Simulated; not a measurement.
# CrCo, r2SCAN: a self-consistent calculation at fixed positions

Program: an electronic-structure code (development build), plane waves with its own PAW datasets. The cell is a known structure type with other elements put in, at an estimated volume. It was generated, and needn't be a real material.

## Input

Lengths are in Å, energies in eV and positions fractional. Keys for the starting density, mixing and convergence are left out.

```yaml
crystal:
  lattice:
    - [2.795511, 0.0, 0.0]
    - [0.0, 2.795511, 0.0]
    - [0.0, 0.0, 2.795511]
  atoms:
    - { symbol: Cr, position: [0.0, 0.0, 0.0] }
    - { symbol: Co, position: [0.5, 0.5, 0.5] }
kpoints:
  mp_grid: { grid: [6, 6, 6], shift: [0.5, 0.5, 0.5] }
magnetization:
  spin_polarized: false
scf:
  occupations: { method: fermi_dirac, width: 0.0392 }
  lower_state_search: "off"
hamiltonian:
  pseudopotentials: { kind: paw }
  xc: r2scan
basis:
  ecutwfc: 500
```

## Result

- Free energy: -8512.8770 eV per cell, -4256.4385 eV per atom (its zero depends on the PAW datasets)
- Energy extrapolated to zero smearing: -8512.8597 eV per cell
- Valence electrons: 31
- k-points at the start of the run: 10
- Spin: not polarised

Electrons near each atom are the smooth valence density's integral over a sphere (radii in Å: Cr 1.40, Co 1.39). The spheres may overlap, only waves up to 11 Å⁻¹ are summed, and the values aren't ionic charges.

| Atom | Electrons |
|---|---|
| Cr 1 | 13.84 |
| Co 2 | 17.20 |

Long-wave Fourier components of the smooth valence density, as the integral over the cell of the density times exp(-iG·r), in electrons:

| h k l | d, Å | Re | Im |
|---|---|---|---|
| 0 0 1 | 2.796 | -3.24 | 0.00 |
| 0 1 0 | 2.796 | -3.24 | 0.00 |
| 1 0 0 | 2.796 | -3.24 | 0.00 |
| 0 1 1 | 1.977 | 15.9 | 0.00 |
| 0 1 -1 | 1.977 | 15.9 | 0.00 |
| 1 0 1 | 1.977 | 15.9 | 0.00 |
| 1 0 -1 | 1.977 | 15.9 | 0.00 |
| 1 1 0 | 1.977 | 15.9 | 0.00 |
| 1 -1 0 | 1.977 | 15.9 | 0.00 |
| 1 1 1 | 1.614 | -2.69 | 0.00 |
| 1 1 -1 | 1.614 | -2.69 | 0.00 |
| 1 -1 1 | 1.614 | -2.69 | 0.00 |
| 1 -1 -1 | 1.614 | -2.69 | 0.00 |
| 0 0 2 | 1.398 | 10.3 | 0.00 |

This state isn't known to be the ground state. Spin polarisation was switched off, and a magnetic state may lie much lower.
